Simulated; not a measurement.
# S6Mn2Cs6, r2SCAN: a self-consistent calculation at fixed positions

Program: an electronic-structure code (development build), plane waves with its own PAW datasets. The system is an isolated atom, molecule or cluster in a periodic box.

## Input

Lengths are in Å, energies in eV and positions fractional. Keys for the starting density, mixing and convergence are left out.

```yaml
crystal:
  lattice:
    - [15.548584, 0.0, 0.0]
    - [0.0, 15.548584, 0.0]
    - [0.0, 0.0, 15.548584]
  atoms:
    - { symbol: S, position: [0.5, 0.33674538, 0.300675441] }
    - { symbol: S, position: [0.332176665, 0.33674538, 0.5] }
    - { symbol: Mn, position: [0.416088332, 0.41837269, 0.599662279], spin: 4.5 }
    - { symbol: S, position: [0.332176665, 0.5, 0.300675441] }
    - { symbol: Cs, position: [0.490236248, 0.717815582, 0.5] }
    - { symbol: Cs, position: [0.254396822, 0.547194804, 0.5] }
    - { symbol: S, position: [0.5, 0.33674538, 0.699324559] }
    - { symbol: Cs, position: [0.577779843, 0.289550577, 0.5] }
    - { symbol: Mn, position: [0.416088332, 0.41837269, 0.400337721], spin: 4.5 }
    - { symbol: S, position: [0.5, 0.5, 0.5] }
    - { symbol: Cs, position: [0.577779843, 0.547194804, 0.300675441] }
    - { symbol: Cs, position: [0.726075673, 0.547194804, 0.5] }
    - { symbol: S, position: [0.332176665, 0.5, 0.699324559] }
    - { symbol: Cs, position: [0.577779843, 0.547194804, 0.699324559] }
kpoints:
  mp_grid: { grid: [1, 1, 1], shift: [0.0, 0.0, 0.0] }
magnetization:
  spin_polarized: true
scf:
  occupations: { method: gaussian, width: 0.0194 }
hamiltonian:
  pseudopotentials: { kind: paw }
  xc: r2scan
basis:
  ecutwfc: 500
```

## Result

- Free energy: -47365.9847 eV per cell, -3383.2846 eV per atom (its zero depends on the PAW datasets)
- Energy extrapolated to zero smearing: -47365.9847 eV per cell
- Valence electrons: 120
- k-points at the start of the run: 1
- Spin: collinear
- Total spin moment of the cell: about 6.0 μB

Electrons near each atom are the smooth valence density's integral over a sphere (radii in Å: S 1.32, Mn 1.40, Cs 1.40). The spheres may overlap, only waves up to 11 Å⁻¹ are summed, and the values aren't ionic charges. The spin moments are the program's own, from other spheres that don't overlap.

| Atom | Electrons | Spin moment, μB |
|---|---|---|
| S 1 | 5.15 | -0.20 |
| S 2 | 5.25 | -0.14 |
| Mn 3 | 14.20 | 3.74 |
| S 4 | 5.13 | -0.23 |
| Cs 5 | 6.67 | -0.02 |
| Cs 6 | 6.69 | 0.00 |
| S 7 | 5.15 | -0.20 |
| Cs 8 | 6.69 | 0.00 |
| Mn 9 | 14.20 | 3.74 |
| S 10 | 5.43 | 0.04 |
| Cs 11 | 6.68 | 0.00 |
| Cs 12 | 6.67 | -0.04 |
| S 13 | 5.13 | -0.23 |
| Cs 14 | 6.68 | 0.00 |

Long-wave Fourier components of the smooth valence density, as its integral over the cell times exp(-iG·r), in electrons:

| h k l | d, Å | Re | Im |
|---|---|---|---|
| 0 0 1 | 15.549 | -81.9 | 0.00 |
| 0 1 0 | 15.549 | -89.0 | -20.5 |
| 1 0 0 | 15.549 | -84.7 | -19.7 |
| 0 1 1 | 10.995 | 58.5 | 13.3 |
| 0 1 -1 | 10.995 | 58.5 | 13.3 |
| 1 0 1 | 10.995 | 55.4 | 14.4 |
| 1 0 -1 | 10.995 | 55.4 | 14.4 |
| 1 1 0 | 10.995 | 49.7 | 37.6 |
| 1 -1 0 | 10.995 | 69.3 | -1.58 |
| 1 1 1 | 8.977 | -30.0 | -25.4 |
| 1 1 -1 | 8.977 | -30.0 | -25.4 |
| 1 -1 1 | 8.977 | -43.8 | -0.27 |
| 1 -1 -1 | 8.977 | -43.8 | -0.27 |
| 0 0 2 | 7.774 | 19.0 | 0.00 |

This state isn't known to be the ground state.
